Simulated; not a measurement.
# Ga2S4Cd, r2SCAN: a self-consistent calculation at fixed positions

Program: an electronic-structure code (development build), plane waves with its own PAW datasets. The cell is a crystal's, with a point defect. It was generated, and needn't be a real material.

## Input

Lengths are in Å, energies in eV and positions fractional. Keys for the starting density, mixing and convergence are left out.

```yaml
crystal:
  lattice:
    - [-0.053683, 5.714115, -0.126757]
    - [5.615229, -0.053683, -0.111226]
    - [2.881248, 2.944721, -5.222643]
  atoms:
    - { symbol: Ga, position: [0.494276, 0.538176, 0.009926] }
    - { symbol: Ga, position: [0.722751, 0.218813, 0.523811] }
    - { symbol: S, position: [0.043755, 0.034548, 0.936131] }
    - { symbol: S, position: [0.389948, 0.452391, 0.724331] }
    - { symbol: S, position: [0.577616, 0.093086, 0.287138] }
    - { symbol: Cd, position: [0.919402, 0.911991, 0.696769] }
    - { symbol: S, position: [0.108065, 0.64215, 0.302887] }
kpoints:
  mp_grid: { grid: [4, 4, 4], shift: [0.5, 0.5, 0.5] }
magnetization:
  spin_polarized: false
scf:
  occupations: { method: fermi_dirac }
  lower_state_search: "off"
hamiltonian:
  pseudopotentials: { kind: paw }
  xc: r2scan
basis:
  ecutwfc: 500
```

## Result

- Free energy: -19470.7406 eV per cell, -2781.5344 eV per atom (its zero depends on the PAW datasets)
- Energy extrapolated to zero smearing: -19470.6858 eV per cell
- Valence electrons: 70
- k-points at the start of the run: 32
- Spin: not polarised

Electrons near each atom are the smooth valence density's integral over a sphere (radii in Å: Ga 1.40, S 1.32, Cd 1.40). The spheres may overlap, only waves up to 11 Å⁻¹ are summed, and the values aren't ionic charges.

| Atom | Electrons |
|---|---|
| Ga 1 | 11.91 |
| Ga 2 | 12.07 |
| S 3 | 5.16 |
| S 4 | 5.16 |
| S 5 | 5.15 |
| Cd 6 | 19.01 |
| S 7 | 5.13 |

Long-wave Fourier components of the smooth valence density, as the integral over the cell of the density times exp(-iG·r), in electrons:

| h k l | d, Å | Re | Im |
|---|---|---|---|
| 0 0 1 | 5.097 | -4.66 | 14.6 |
| 1 0 1 | 5.080 | -16.6 | -0.75 |
| 0 1 1 | 5.001 | -17.0 | 20.4 |
| 1 0 0 | 4.888 | 2.21 | 14.0 |
| 0 1 0 | 4.834 | 6.81 | -0.53 |
| 1 -1 0 | 4.043 | 15.0 | 2.47 |
| 1 1 1 | 3.962 | -8.03 | -1.26 |
| 1 1 2 | 3.223 | 20.7 | -23.4 |
| 1 -1 1 | 3.172 | 16.1 | 22.6 |
| 1 -1 -1 | 3.163 | 18.4 | -17.9 |
| 1 1 0 | 3.041 | 26.5 | 19.1 |
| 1 0 2 | 2.980 | -8.50 | 1.06 |
| 0 1 2 | 2.960 | -11.1 | -15.8 |
| 1 0 -1 | 2.864 | -2.76 | -21.4 |

This state isn't known to be the ground state.
